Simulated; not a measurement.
# O4Sb2K2, a composed functional: a self-consistent calculation at fixed positions

Program: an electronic-structure code (development build), plane waves with its own PAW datasets. The cell is a known structure type with other elements put in, then strained and with its atoms displaced. It was generated, and needn't be a real material.

## Input

Lengths are in Å, energies in eV and positions fractional. Keys for the starting density, mixing and convergence are left out.

```yaml
crystal:
  lattice:
    - [3.893396, 3.915834, 0.020142]
    - [3.952996, -3.974891, 0.042103]
    - [3.386807, -0.012165, -4.840319]
  atoms:
    - { symbol: O, position: [0.544339, 0.906508, 0.722763] }
    - { symbol: O, position: [0.087528, 0.470249, 0.766818] }
    - { symbol: O, position: [0.440866, 0.081101, 0.302158] }
    - { symbol: O, position: [0.911963, 0.545821, 0.22275] }
    - { symbol: Sb, position: [0.160396, 0.880459, 0.730898] }
    - { symbol: Sb, position: [0.855897, 0.150946, 0.240179] }
    - { symbol: K, position: [0.613325, 0.386416, 0.762314] }
    - { symbol: K, position: [0.392906, 0.634017, 0.237616] }
kpoints:
  mp_grid: { grid: [2, 2, 3], shift: [0, 0, 0] }
magnetization:
  spin_polarized: false
scf:
  occupations: { method: methfessel_paxton, width: 0.1085 }
hamiltonian:
  pseudopotentials: { kind: paw }
  xc:
    exchange: pbe
    correlation: pbe
    exx: { coeff: 0.121, omega: 0.329 }
basis:
  ecutwfc: 420
```

## Result

The hybrid ran on the mesh above. Its free energy and density were then corrected to a 4×4×4 mesh, by adding the change that a PBE run showed between the two meshes.

- Free energy: -18318.2019 eV per cell, -2289.7752 eV per atom (its zero depends on the PAW datasets)
- Valence electrons: 72
- k-points at the start of the run: 8
- Spin: not polarised

Electrons near each atom are the smooth valence density's integral over a sphere (radii in Å: O 0.95, Sb 1.40, K 1.40). The spheres may overlap, only waves up to 11 Å⁻¹ are summed, and the values aren't ionic charges.

| Atom | Electrons |
|---|---|
| O 1 | 5.60 |
| O 2 | 5.55 |
| O 3 | 5.62 |
| O 4 | 5.54 |
| Sb 5 | 12.94 |
| Sb 6 | 12.84 |
| K 7 | 7.89 |
| K 8 | 7.91 |

Long-wave Fourier components of the smooth valence density, as the integral over the cell of the density times exp(-iG·r), in electrons:

| h k l | d, Å | Re | Im |
|---|---|---|---|
| 0 1 0 | 5.039 | 4.19 | 0.05 |
| 1 0 0 | 4.963 | 1.83 | -0.95 |
| 0 0 1 | 4.867 | -0.78 | 0.23 |
| 0 1 1 | 4.670 | -15.5 | -0.08 |
| 1 0 1 | 4.637 | 14.9 | 1.15 |
| 1 -1 0 | 3.945 | -17.5 | -0.58 |
| 1 1 1 | 3.896 | 1.69 | 0.01 |
| 1 1 0 | 3.232 | 10.6 | -4.00 |
| 1 -1 1 | 3.073 | 15.0 | 2.62 |
| 1 -1 -1 | 3.057 | -13.5 | 1.09 |
| 0 1 -1 | 2.919 | 4.26 | -1.29 |
| 1 0 -1 | 2.897 | -7.15 | 2.56 |
| 1 1 2 | 2.881 | -12.9 | -0.07 |
| 0 2 1 | 2.792 | -36.8 | 3.13 |

This state isn't known to be the ground state.
